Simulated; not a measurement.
# PbAu2Yb, PBE: a self-consistent calculation at fixed positions

Program: an electronic-structure code (development build), plane waves with its own PAW datasets. The cell is a known structure type with other elements put in, then strained and with its atoms displaced. It was generated, and needn't be a real material.

## Input

Lengths are in Å, energies in eV and positions fractional. Keys for the starting density, mixing and convergence are left out.

```yaml
crystal:
  lattice:
    - [-0.067524, 3.374828, 3.162858]
    - [3.502336, -0.149783, 3.245117]
    - [3.422179, 3.37693, -0.069626]
  atoms:
    - { symbol: Pb, position: [0.009617, 0.989124, 0.992648] }
    - { symbol: Au, position: [0.25684, 0.254599, 0.240951] }
    - { symbol: Au, position: [0.741578, 0.755775, 0.747302] }
    - { symbol: Yb, position: [0.504596, 0.502557, 0.490292] }
kpoints:
  mp_grid: { grid: [5, 5, 5], shift: [0.5, 0.0, 0.5] }
magnetization:
  spin_polarized: false
scf:
  occupations: { method: fermi_dirac }
  lower_state_search: "off"
hamiltonian:
  pseudopotentials: { kind: paw }
  xc: pbe
basis:
  ecutwfc: 420
```

## Result

- Free energy: -52001.5106 eV per cell, -13000.3776 eV per atom (its zero depends on the PAW datasets)
- Energy extrapolated to zero smearing: -52001.4508 eV per cell
- Valence electrons: 76
- k-points at the start of the run: 63
- Spin: not polarised

Electrons near each atom are the smooth valence density's integral over a sphere (radii in Å: Pb 1.40, Au 1.40, Yb 1.40). The spheres may overlap, only waves up to 11 Å⁻¹ are summed, and the values aren't ionic charges.

| Atom | Electrons |
|---|---|
| Pb 1 | 12.20 |
| Au 2 | 18.00 |
| Au 3 | 18.00 |
| Yb 4 | 22.23 |

Long-wave Fourier components of the smooth valence density, as its integral over the cell times exp(-iG·r), in electrons:

| h k l | d, Å | Re | Im |
|---|---|---|---|
| 0 1 0 | 4.032 | -9.33 | 0.96 |
| 0 0 1 | 3.915 | -8.77 | -0.69 |
| 1 0 0 | 3.899 | -10.7 | -0.03 |
| 1 1 1 | 3.804 | -8.64 | 0.21 |
| 0 1 1 | 3.494 | 0.01 | 1.68 |
| 1 0 1 | 3.446 | 0.12 | -0.65 |
| 1 1 0 | 3.236 | 0.22 | -0.02 |
| 1 -1 0 | 2.507 | 40.0 | -0.22 |
| 0 1 -1 | 2.414 | 38.4 | -2.26 |
| 1 1 2 | 2.403 | 38.1 | 2.50 |
| 1 2 1 | 2.377 | 37.7 | 0.25 |
| 1 0 -1 | 2.371 | 37.5 | -2.41 |
| 2 1 1 | 2.307 | 36.4 | 0.04 |
| 0 2 1 | 2.124 | -8.42 | 0.50 |

This state isn't known to be the ground state.
